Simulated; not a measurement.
# La3Lu7Co2, r2SCAN with spin-orbit coupling: a self-consistent calculation at fixed positions

Program: an electronic-structure code (development build), plane waves with its own PAW datasets. The cell is a known structure type with other elements put in, at an estimated volume. It was generated, and needn't be a real material.

## Input

Lengths are in Å, energies in eV and positions fractional. Keys for the starting density, mixing and convergence are left out.

```yaml
crystal:
  lattice:
    - [4.506857, 0.0, 0.0]
    - [2.253429, -13.550029, 0.0]
    - [0.0, 0.0, -4.516676]
  atoms:
    - { symbol: La, position: [0.1845, 0.631, 0.0] }
    - { symbol: La, position: [0.8155, 0.369, 0.0] }
    - { symbol: Lu, position: [0.0907, 0.8186, 0.5] }
    - { symbol: Lu, position: [0.9093, 0.1814, 0.5] }
    - { symbol: La, position: [0.5, 0.0, 0.5] }
    - { symbol: Lu, position: [0.0, 0.0, 0.0] }
    - { symbol: Lu, position: [0.2822, 0.4356, 0.5] }
    - { symbol: Lu, position: [0.7178, 0.5644, 0.5] }
    - { symbol: Lu, position: [0.4095, 0.181, 0.0] }
    - { symbol: Lu, position: [0.5905, 0.819, 0.0] }
    - { symbol: Co, position: [0.3717, 0.2566, 0.5] }
    - { symbol: Co, position: [0.6283, 0.7434, 0.5] }
kpoints:
  mp_grid: { grid: [4, 2, 4], shift: [0.0, 0.0, 0.0] }
magnetization:
  noncollinear: true
  spin_orbit: true
scf:
  occupations: { method: fermi_dirac }
hamiltonian:
  pseudopotentials: { kind: paw_fr }
  xc: r2scan
basis:
  ecutwfc: 500
```

## Result

- Free energy: -132040.9145 eV per cell, -11003.4095 eV per atom (its zero depends on the PAW datasets)
- Energy extrapolated to zero smearing: -132040.6634 eV per cell
- Valence electrons: 242
- k-points at the start of the run: 18
- Spin: spinor wavefunctions, with every site's spin moment under 0.01 μB

Electrons near each atom are the smooth valence density's integral over a sphere (radii in Å: La 1.40, Lu 1.40, Co 1.39). The spheres may overlap, only waves up to 11 Å⁻¹ are summed, and the values aren't ionic charges.

| Atom | Electrons |
|---|---|
| La 1 | 8.29 |
| La 2 | 8.29 |
| Lu 3 | 23.23 |
| Lu 4 | 23.23 |
| La 5 | 8.45 |
| Lu 6 | 23.03 |
| Lu 7 | 23.19 |
| Lu 8 | 23.19 |
| Lu 9 | 23.24 |
| Lu 10 | 23.24 |
| Co 11 | 17.19 |
| Co 12 | 17.19 |

Long-wave Fourier components of the smooth valence density, as its integral over the cell times exp(-iG·r), in electrons:

| h k l | d, Å | Re | Im |
|---|---|---|---|
| 0 1 0 | 13.550 | 15.3 | 0.00 |
| 0 2 0 | 6.775 | -29.3 | 0.00 |
| 0 3 0 | 4.517 | -52.6 | 0.00 |
| 0 0 1 | 4.517 | -43.7 | 0.00 |
| 1 0 0 | 4.446 | -9.56 | 0.00 |
| 1 1 0 | 4.446 | -9.56 | 0.00 |
| 0 1 1 | 4.285 | 43.8 | 0.00 |
| 0 1 -1 | 4.285 | 43.8 | 0.00 |
| 1 2 0 | 4.033 | 46.5 | 0.00 |
| 1 -1 0 | 4.033 | 46.5 | 0.00 |
| 0 2 1 | 3.758 | 14.5 | 0.00 |
| 0 2 -1 | 3.758 | 14.5 | 0.00 |
| 1 3 0 | 3.465 | 8.06 | 0.00 |
| 1 -2 0 | 3.465 | 8.06 | 0.00 |

This state isn't known to be the ground state.
